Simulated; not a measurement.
# ReO3, r2SCAN: a self-consistent calculation at fixed positions

Program: an electronic-structure code (development build), plane waves with its own PAW datasets. The system is an isolated atom, molecule or cluster in a periodic box.

## Input

Lengths are in Å, energies in eV and positions fractional. Keys for the starting density, mixing and convergence are left out.

```yaml
crystal:
  lattice:
    - [13.927207, 0.0, 0.0]
    - [0.0, 13.927207, 0.0]
    - [0.0, 0.0, 13.927207]
  atoms:
    - { symbol: Re, position: [0.5, 0.5, 0.5], spin: 2 }
    - { symbol: O, position: [0.627915407, 0.5, 0.5] }
    - { symbol: O, position: [0.436042297, 0.610777992, 0.5] }
    - { symbol: O, position: [0.436042297, 0.389222008, 0.5] }
kpoints:
  mp_grid: { grid: [1, 1, 1], shift: [0.0, 0.0, 0.0] }
magnetization:
  spin_polarized: true
scf:
  occupations: { method: fermi_dirac }
hamiltonian:
  pseudopotentials: { kind: paw }
  xc: r2scan
basis:
  ecutwfc: 500
```

## Result

- Free energy: -12581.8973 eV per cell, -3145.4743 eV per atom (its zero depends on the PAW datasets)
- Energy extrapolated to zero smearing: -12581.8973 eV per cell
- Valence electrons: 33
- k-points at the start of the run: 1
- Spin: collinear
- Total spin moment of the cell: about 1.0 μB

Electrons near each atom are the smooth valence density's integral over a sphere (radii in Å: Re 1.40, O 0.95). The spheres may overlap, only waves up to 11 Å⁻¹ are summed, and the values aren't ionic charges. The spin moments are the program's own, from other spheres that don't overlap.

| Atom | Electrons | Spin moment, μB |
|---|---|---|
| Re 1 | 14.47 | 0.35 |
| O 2 | 5.61 | -0.06 |
| O 3 | 5.61 | -0.06 |
| O 4 | 5.61 | -0.06 |

Long-wave Fourier components of the smooth valence density, as its integral over the cell times exp(-iG·r), in electrons:

| h k l | d, Å | Re | Im |
|---|---|---|---|
| 0 0 1 | 13.927 | -32.3 | 0.00 |
| 0 1 0 | 13.927 | -29.3 | 0.00 |
| 1 0 0 | 13.927 | -29.3 | -0.39 |
| 0 1 1 | 9.848 | 28.7 | 0.00 |
| 0 1 -1 | 9.848 | 28.7 | 0.00 |
| 1 0 1 | 9.848 | 28.7 | 0.38 |
| 1 0 -1 | 9.848 | 28.7 | 0.38 |
| 1 1 0 | 9.848 | 26.0 | -0.73 |
| 1 -1 0 | 9.848 | 26.0 | -0.73 |
| 1 1 1 | 8.041 | -25.5 | 0.72 |
| 1 1 -1 | 8.041 | -25.5 | 0.72 |
| 1 -1 1 | 8.041 | -25.5 | 0.72 |
| 1 -1 -1 | 8.041 | -25.5 | 0.72 |
| 0 0 2 | 6.964 | 30.2 | 0.00 |

This state isn't known to be the ground state.
